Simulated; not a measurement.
# Tl4Ca2O8, PBE: a self-consistent calculation at fixed positions

Program: an electronic-structure code (development build), plane waves with its own PAW datasets. The cell matches entry 1000379 of the Crystallography Open Database, at 1.038 times its volume per atom.

## Input

Lengths are in Å, energies in eV and positions fractional. Keys for the starting density, mixing and convergence are left out.

```yaml
crystal:
  lattice:
    - [3.367496, 0.0, 0.0]
    - [1.683748, -5.580596, 0.0]
    - [0.0, 0.0, -10.611334]
  atoms:
    - { symbol: Tl, position: [0.3652, 0.2696, 0.9275] }
    - { symbol: Tl, position: [0.6348, 0.7304, 0.4275] }
    - { symbol: Tl, position: [0.6348, 0.7304, 0.0725] }
    - { symbol: Tl, position: [0.3652, 0.2696, 0.5725] }
    - { symbol: Ca, position: [0.1076, 0.7848, 0.75] }
    - { symbol: Ca, position: [0.8924, 0.2152, 0.25] }
    - { symbol: O, position: [0.287, 0.426, 0.372] }
    - { symbol: O, position: [0.713, 0.574, 0.872] }
    - { symbol: O, position: [0.713, 0.574, 0.628] }
    - { symbol: O, position: [0.287, 0.426, 0.128] }
    - { symbol: O, position: [0.0, 0.0, 0.0] }
    - { symbol: O, position: [0.0, 0.0, 0.5] }
    - { symbol: O, position: [0.461, 0.078, 0.75] }
    - { symbol: O, position: [0.539, 0.922, 0.25] }
kpoints:
  mp_grid: { grid: [6, 3, 2], shift: [0.5, 0.0, 0.0] }
magnetization:
  spin_polarized: false
scf:
  occupations: { method: fermi_dirac }
  lower_state_search: "off"
hamiltonian:
  pseudopotentials: { kind: paw }
  xc: pbe
basis:
  ecutwfc: 420
```

## Result

- Free energy: -53947.8927 eV per cell, -3853.4209 eV per atom (its zero depends on the PAW datasets)
- Energy extrapolated to zero smearing: -53947.8811 eV per cell
- Valence electrons: 120
- k-points at the start of the run: 18
- Spin: not polarised

Electrons near each atom are the smooth valence density's integral over a sphere (radii in Å: Tl 1.40, Ca 1.40, O 0.95). The spheres may overlap, only waves up to 11 Å⁻¹ are summed, and the values aren't ionic charges.

| Atom | Electrons |
|---|---|
| Tl 1 | 11.24 |
| Tl 2 | 11.24 |
| Tl 3 | 11.24 |
| Tl 4 | 11.24 |
| Ca 5 | 8.57 |
| Ca 6 | 8.57 |
| O 7 | 5.54 |
| O 8 | 5.54 |
| O 9 | 5.54 |
| O 10 | 5.54 |
| O 11 | 5.55 |
| O 12 | 5.55 |
| O 13 | 5.63 |
| O 14 | 5.63 |

Long-wave Fourier components of the smooth valence density, as its integral over the cell times exp(-iG·r), in electrons:

| h k l | d, Å | Re | Im |
|---|---|---|---|
| 0 1 0 | 5.581 | -0.55 | 0.00 |
| 0 0 2 | 5.306 | 8.35 | 0.00 |
| 0 1 1 | 4.939 | 0.32 | 0.00 |
| 0 1 -1 | 4.939 | -0.32 | 0.00 |
| 0 1 2 | 3.845 | -3.69 | 0.00 |
| 0 1 -2 | 3.845 | -3.69 | 0.00 |
| 1 0 0 | 3.224 | -14.2 | 0.00 |
| 1 1 0 | 3.224 | -14.2 | 0.00 |
| 1 0 1 | 3.085 | 5.90 | 0.00 |
| 1 0 -1 | 3.085 | -5.90 | 0.00 |
| 1 1 1 | 3.085 | -5.90 | 0.00 |
| 1 1 -1 | 3.085 | 5.90 | 0.00 |
| 0 1 3 | 2.988 | 28.0 | 0.00 |
| 0 1 -3 | 2.988 | -28.0 | 0.00 |

This state isn't known to be the ground state.
